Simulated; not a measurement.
# AuCrSe2, r2SCAN: a self-consistent calculation at fixed positions

Program: an electronic-structure code (development build), plane waves with its own PAW datasets. The cell is a known structure type with other elements put in, at an estimated volume. It was generated, and needn't be a real material.

## Input

Lengths are in Å, energies in eV and positions fractional. Keys for the starting density, mixing and convergence are left out.

```yaml
crystal:
  lattice:
    - [1.816166, 3.145691, 0.0]
    - [-1.816166, 3.145691, 0.0]
    - [-1.816166, 1.04856, 6.89885]
  atoms:
    - { symbol: Au, position: [0.1518, 0.6964, 0.4554] }
    - { symbol: Cr, position: [0.0, 0.0, 0.0] }
    - { symbol: Se, position: [0.2694, 0.4612, 0.8082] }
    - { symbol: Se, position: [0.7335, 0.533, 0.2005] }
kpoints:
  mp_grid: { grid: [6, 6, 3], shift: [0.0, 0.5, 0.0] }
magnetization:
  spin_polarized: false
scf:
  occupations: { method: gaussian, width: 0.1951 }
  lower_state_search: "off"
hamiltonian:
  pseudopotentials: { kind: paw }
  xc: r2scan
basis:
  ecutwfc: 500
```

## Result

- Free energy: -27502.1944 eV per cell, -6875.5486 eV per atom (its zero depends on the PAW datasets)
- Energy extrapolated to zero smearing: -27502.1291 eV per cell
- Valence electrons: 65
- k-points at the start of the run: 33
- Spin: not polarised

Electrons near each atom are the smooth valence density's integral over a sphere (radii in Å: Au 1.40, Cr 1.40, Se 1.40). The spheres may overlap, only waves up to 11 Å⁻¹ are summed, and the values aren't ionic charges.

| Atom | Electrons |
|---|---|
| Au 1 | 17.84 |
| Cr 2 | 13.46 |
| Se 3 | 15.22 |
| Se 4 | 15.20 |

Long-wave Fourier components of the smooth valence density, as its integral over the cell times exp(-iG·r), in electrons:

| h k l | d, Å | Re | Im |
|---|---|---|---|
| 0 0 1 | 6.899 | 5.99 | -4.98 |
| 0 0 2 | 3.449 | 2.93 | 7.96 |
| 0 1 1 | 3.110 | 14.1 | -9.80 |
| 1 0 0 | 3.110 | 14.1 | -9.80 |
| 1 1 0 | 3.110 | 14.1 | 9.80 |
| 0 1 0 | 3.010 | -15.7 | 10.7 |
| 1 1 1 | 3.010 | -15.7 | -10.7 |
| 1 0 -1 | 3.010 | -15.7 | 10.7 |
| 0 1 2 | 2.688 | 18.5 | 5.95 |
| 1 0 1 | 2.688 | 18.5 | 5.95 |
| 1 1 -1 | 2.688 | 18.5 | -5.95 |
| 0 1 -1 | 2.505 | -1.49 | -10.2 |
| 1 0 -2 | 2.505 | -1.49 | -10.2 |
| 1 1 2 | 2.505 | -1.49 | 10.2 |

This state isn't known to be the ground state.
